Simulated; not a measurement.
# FeCo, revPBE: a self-consistent calculation at fixed positions

Program: an electronic-structure code (development build), plane waves with its own PAW datasets. The cell is a known structure type with other elements put in, at an estimated volume. It was generated, and needn't be a real material.

## Input

Lengths are in Å, energies in eV and positions fractional. Keys for the starting density, mixing and convergence are left out.

```yaml
crystal:
  lattice:
    - [2.59013343, 0.0, 0.0]
    - [-1.29506672, 2.24312135, 0.0]
    - [0.0, 0.0, 4.19601616]
  atoms:
    - { symbol: Fe, position: [0.333333333, 0.666666667, 0.25], spin: 3.29, spin_axis: [-0.50358, 0.85202, 0.14307] }
    - { symbol: Co, position: [0.666666667, 0.333333333, 0.75], spin: 2.46, spin_axis: [0.85651, 0.51472, -0.03817] }
kpoints:
  mp_grid: { grid: [8, 8, 4], shift: [0.0, 0.0, 0.5] }
magnetization:
  noncollinear: true
  spin_orbit: false
scf:
  occupations: { method: fermi_dirac }
hamiltonian:
  pseudopotentials: { kind: paw }
  xc: revpbe
basis:
  ecutwfc: 420
```

## Result

The moments were held by a constraint that the input above leaves out: spin_locking {"lock_directions": true}.

- Free energy: -9613.1949 eV per cell, -4806.5974 eV per atom (its zero depends on the PAW datasets)
- Energy extrapolated to zero smearing: -9613.1425 eV per cell
- Valence electrons: 33
- k-points at the start of the run: 20
- Spin: spinor wavefunctions
- Total spin moment of the cell: about (0.0, 2.9, 0.3) μB

Electrons near each atom are the smooth valence density's integral over a sphere (radii in Å: Fe 1.40, Co 1.39). The spheres may overlap, only waves up to 11 Å⁻¹ are summed, and the values aren't ionic charges. The spin moments are the program's own, under a smooth weight round each atom that overlaps its neighbours', so an atom can show some of a neighbour's spin and they needn't add up to the total.

| Atom | Electrons | Spin moment (x, y, z), μB |
|---|---|---|
| Fe 1 | 15.78 | -1.21, 2.05, 0.34 |
| Co 2 | 16.75 | 1.27, 0.79, -0.05 |

Long-wave Fourier components of the smooth valence density, as its integral over the cell times exp(-iG·r), in electrons:

| h k l | d, Å | Re | Im |
|---|---|---|---|
| 0 0 1 | 4.196 | 0.00 | 1.11 |
| 0 1 0 | 2.243 | -9.85 | -1.02 |
| 1 0 0 | 2.243 | -9.85 | 1.02 |
| 1 -1 0 | 2.243 | -9.85 | -1.02 |
| 0 0 2 | 2.098 | -18.7 | 0.00 |
| 0 1 1 | 1.978 | 15.3 | -0.58 |
| 0 1 -1 | 1.978 | -15.3 | 0.58 |
| 1 0 1 | 1.978 | -15.3 | -0.58 |
| 1 0 -1 | 1.978 | 15.3 | 0.58 |
| 1 -1 1 | 1.978 | 15.3 | -0.58 |
| 1 -1 -1 | 1.978 | -15.3 | 0.58 |
| 0 1 2 | 1.532 | 6.71 | 0.97 |
| 0 1 -2 | 1.532 | 6.71 | 0.97 |
| 1 0 2 | 1.532 | 6.71 | -0.97 |
